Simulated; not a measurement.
# Hf2Si2Se2, PBE: a self-consistent calculation at fixed positions

Program: an electronic-structure code (development build), plane waves with its own PAW datasets. The cell is strained, with displaced atoms. It was generated, and needn't be a real material.

## Input

Lengths are in Å, energies in eV and positions fractional. Keys for the starting density, mixing and convergence are left out.

```yaml
crystal:
  lattice:
    - [3.614655, 0.007788, 0.017983]
    - [0.007788, 3.617019, -0.002341]
    - [0.041217, -0.005366, 8.260544]
  atoms:
    - { symbol: Hf, position: [0.000382, 0.500177, 0.25889] }
    - { symbol: Hf, position: [0.504174, 0.993023, 0.740607] }
    - { symbol: Si, position: [0.99977, 0.985888, 0.995174] }
    - { symbol: Si, position: [0.513423, 0.492445, 0.001201] }
    - { symbol: Se, position: [0.993464, 0.50755, 0.623067] }
    - { symbol: Se, position: [0.489779, 0.986169, 0.3879] }
kpoints:
  mp_grid: { grid: [5, 5, 2], shift: [0.5, 0.0, 0.0] }
magnetization:
  spin_polarized: false
scf:
  occupations: { method: fermi_dirac, width: 0.0191 }
  lower_state_search: "off"
hamiltonian:
  pseudopotentials: { kind: paw }
  xc: pbe
basis:
  ecutwfc: 420
```

## Result

- Free energy: -43658.3229 eV per cell, -7276.3871 eV per atom (its zero depends on the PAW datasets)
- Energy extrapolated to zero smearing: -43658.3218 eV per cell
- Valence electrons: 92
- k-points at the start of the run: 26
- Spin: not polarised

Electrons near each atom are the smooth valence density's integral over a sphere (radii in Å: Hf 1.40, Si 1.40, Se 1.40). The spheres may overlap, only waves up to 11 Å⁻¹ are summed, and the values aren't ionic charges.

| Atom | Electrons |
|---|---|
| Hf 1 | 23.98 |
| Hf 2 | 24.05 |
| Si 3 | 3.57 |
| Si 4 | 3.57 |
| Se 5 | 15.25 |
| Se 6 | 15.22 |

Long-wave Fourier components of the smooth valence density, as its integral over the cell times exp(-iG·r), in electrons:

| h k l | d, Å | Re | Im |
|---|---|---|---|
| 0 0 1 | 8.260 | -18.2 | 0.84 |
| 0 0 2 | 4.130 | -34.4 | -0.20 |
| 0 1 0 | 3.617 | -0.04 | 2.58 |
| 1 0 0 | 3.615 | 0.01 | 0.33 |
| 1 0 1 | 3.324 | -0.77 | -21.0 |
| 0 1 -1 | 3.315 | -0.05 | -22.5 |
| 0 1 1 | 3.312 | -1.10 | 20.2 |
| 1 0 -1 | 3.299 | 1.93 | 21.5 |
| 0 0 3 | 2.753 | 19.3 | -1.21 |
| 1 0 2 | 2.733 | -0.26 | -17.0 |
| 0 1 -2 | 2.723 | 1.71 | -17.2 |
| 0 1 2 | 2.719 | 1.10 | 16.1 |
| 1 0 -2 | 2.707 | -2.52 | 16.1 |
| 1 1 0 | 2.562 | -49.0 | -1.58 |

This state isn't known to be the ground state.
